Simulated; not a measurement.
# B4Ir4Ca2, PBE: a self-consistent calculation at fixed positions

Program: an electronic-structure code (development build), plane waves with its own PAW datasets. The cell is strained, with displaced atoms. It was generated, and needn't be a real material.

## Input

Lengths are in Å, energies in eV and positions fractional. Keys for the starting density, mixing and convergence are left out.

```yaml
crystal:
  lattice:
    - [0.121551, 4.630003, 2.839786]
    - [-0.051213, -4.605766, 2.80161]
    - [5.406607, 0.087981, -2.756506]
  atoms:
    - { symbol: B, position: [0.311778, 0.672082, 0.997397] }
    - { symbol: B, position: [0.686649, 0.333849, 0.009073] }
    - { symbol: B, position: [0.4261, 0.568921, 0.489991] }
    - { symbol: B, position: [0.080111, 0.939608, 0.507526] }
    - { symbol: Ir, position: [0.376412, 0.367921, 0.743367] }
    - { symbol: Ir, position: [0.618134, 0.629185, 0.255479] }
    - { symbol: Ir, position: [0.375886, 0.862336, 0.748935] }
    - { symbol: Ir, position: [0.130436, 0.621913, 0.248604] }
    - { symbol: Ca, position: [0.992664, 0.993052, 0.004036] }
    - { symbol: Ca, position: [0.755472, 0.261845, 0.498696] }
kpoints:
  mp_grid: { grid: [4, 4, 4], shift: [0.5, 0.0, 0.0] }
magnetization:
  spin_polarized: false
scf:
  occupations: { method: fermi_dirac }
  lower_state_search: "off"
hamiltonian:
  pseudopotentials: { kind: paw }
  xc: pbe
basis:
  ecutwfc: 420
```

## Result

- Free energy: -52004.7266 eV per cell, -5200.4727 eV per atom (its zero depends on the PAW datasets)
- Energy extrapolated to zero smearing: -52004.7005 eV per cell
- Valence electrons: 100
- k-points at the start of the run: 32
- Spin: not polarised

Electrons near each atom are the smooth valence density's integral over a sphere (radii in Å: B 1.15, Ir 1.40, Ca 1.40). The spheres may overlap, only waves up to 11 Å⁻¹ are summed, and the values aren't ionic charges.

| Atom | Electrons |
|---|---|
| B 1 | 3.35 |
| B 2 | 3.13 |
| B 3 | 3.49 |
| B 4 | 3.19 |
| Ir 5 | 16.53 |
| Ir 6 | 16.55 |
| Ir 7 | 16.49 |
| Ir 8 | 16.58 |
| Ca 9 | 8.53 |
| Ca 10 | 8.54 |

Long-wave Fourier components of the smooth valence density, as the integral over the cell of the density times exp(-iG·r), in electrons:

| h k l | d, Å | Re | Im |
|---|---|---|---|
| 0 0 1 | 5.438 | -1.07 | -0.40 |
| 1 -1 0 | 4.615 | 0.06 | 1.75 |
| 1 0 0 | 4.481 | -13.6 | -13.6 |
| 0 1 0 | 4.390 | -14.0 | 13.6 |
| 0 1 -1 | 4.386 | -11.8 | -12.1 |
| 1 0 -1 | 4.350 | -11.4 | 12.8 |
| 1 -1 1 | 3.585 | 8.52 | 0.16 |
| 1 -1 -1 | 3.456 | 6.22 | 0.26 |
| 1 0 1 | 2.956 | 18.4 | -17.5 |
| 0 1 1 | 2.894 | 18.3 | 18.1 |
| 0 1 -2 | 2.890 | 18.5 | -17.6 |
| 1 0 -2 | 2.845 | 19.6 | 18.6 |
| 1 1 -1 | 2.820 | 0.00 | 1.41 |
| 0 0 2 | 2.719 | -20.6 | -0.68 |

This state isn't known to be the ground state.
